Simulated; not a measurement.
# Ca2Tl6, PBEsol with spin-orbit coupling: a self-consistent calculation at fixed positions

Program: an electronic-structure code (development build), plane waves with its own PAW datasets. The cell is strained, with displaced atoms. It was generated, and needn't be a real material.

## Input

Lengths are in Å, energies in eV and positions fractional. Keys for the starting density, mixing and convergence are left out.

```yaml
crystal:
  lattice:
    - [9.353581, 0.034307, 0.151163]
    - [0.017154, 4.899602, -0.022933]
    - [0.075581, -0.022933, 4.79575]
  atoms:
    - { symbol: Ca, position: [0.988564, 0.97979, 0.968231] }
    - { symbol: Ca, position: [0.482921, 0.999833, 0.983683] }
    - { symbol: Tl, position: [0.996963, 0.512981, 0.504812] }
    - { symbol: Tl, position: [0.503596, 0.485543, 0.475057] }
    - { symbol: Tl, position: [0.25779, 0.990266, 0.537195] }
    - { symbol: Tl, position: [0.727386, 0.038756, 0.461688] }
    - { symbol: Tl, position: [0.232916, 0.501521, 0.006323] }
    - { symbol: Tl, position: [0.73969, 0.45872, 0.025408] }
kpoints:
  mp_grid: { grid: [2, 4, 4], shift: [0.5, 0.5, 0.5] }
magnetization:
  noncollinear: true
  spin_orbit: true
scf:
  occupations: { method: fermi_dirac }
hamiltonian:
  pseudopotentials: { kind: paw_fr }
  xc: pbesol
basis:
  ecutwfc: 420
```

## Result

- Free energy: -71573.6723 eV per cell, -8946.7090 eV per atom (its zero depends on the PAW datasets)
- Energy extrapolated to zero smearing: -71573.5893 eV per cell
- Valence electrons: 98
- k-points at the start of the run: 16
- Spin: spinor wavefunctions, with every site's spin moment under 0.01 μB

Electrons near each atom are the smooth valence density's integral over a sphere (radii in Å: Ca 1.40, Tl 1.40). The spheres may overlap, only waves up to 11 Å⁻¹ are summed, and the values aren't ionic charges.

| Atom | Electrons |
|---|---|
| Ca 1 | 8.40 |
| Ca 2 | 8.43 |
| Tl 3 | 11.31 |
| Tl 4 | 11.34 |
| Tl 5 | 11.33 |
| Tl 6 | 11.35 |
| Tl 7 | 11.32 |
| Tl 8 | 11.35 |

Long-wave Fourier components of the smooth valence density, as its integral over the cell times exp(-iG·r), in electrons:

| h k l | d, Å | Re | Im |
|---|---|---|---|
| 1 0 0 | 9.350 | -1.76 | 0.11 |
| 0 1 0 | 4.899 | -4.78 | -3.38 |
| 0 0 1 | 4.794 | -4.41 | -0.98 |
| 2 0 0 | 4.675 | -4.25 | -2.53 |
| 1 1 0 | 4.353 | 3.01 | 2.27 |
| 1 -1 0 | 4.327 | -7.45 | -3.69 |
| 1 0 1 | 4.322 | 7.43 | 2.07 |
| 1 0 -1 | 4.211 | -3.49 | -3.28 |
| 0 1 -1 | 3.443 | -1.63 | -4.09 |
| 0 1 1 | 3.410 | -3.96 | 4.60 |
| 2 0 1 | 3.402 | -5.45 | 3.26 |
| 2 1 0 | 3.395 | -4.54 | 7.42 |
| 2 -1 0 | 3.370 | -2.54 | -0.45 |
| 2 0 -1 | 3.295 | -2.71 | -1.39 |

This state isn't known to be the ground state.
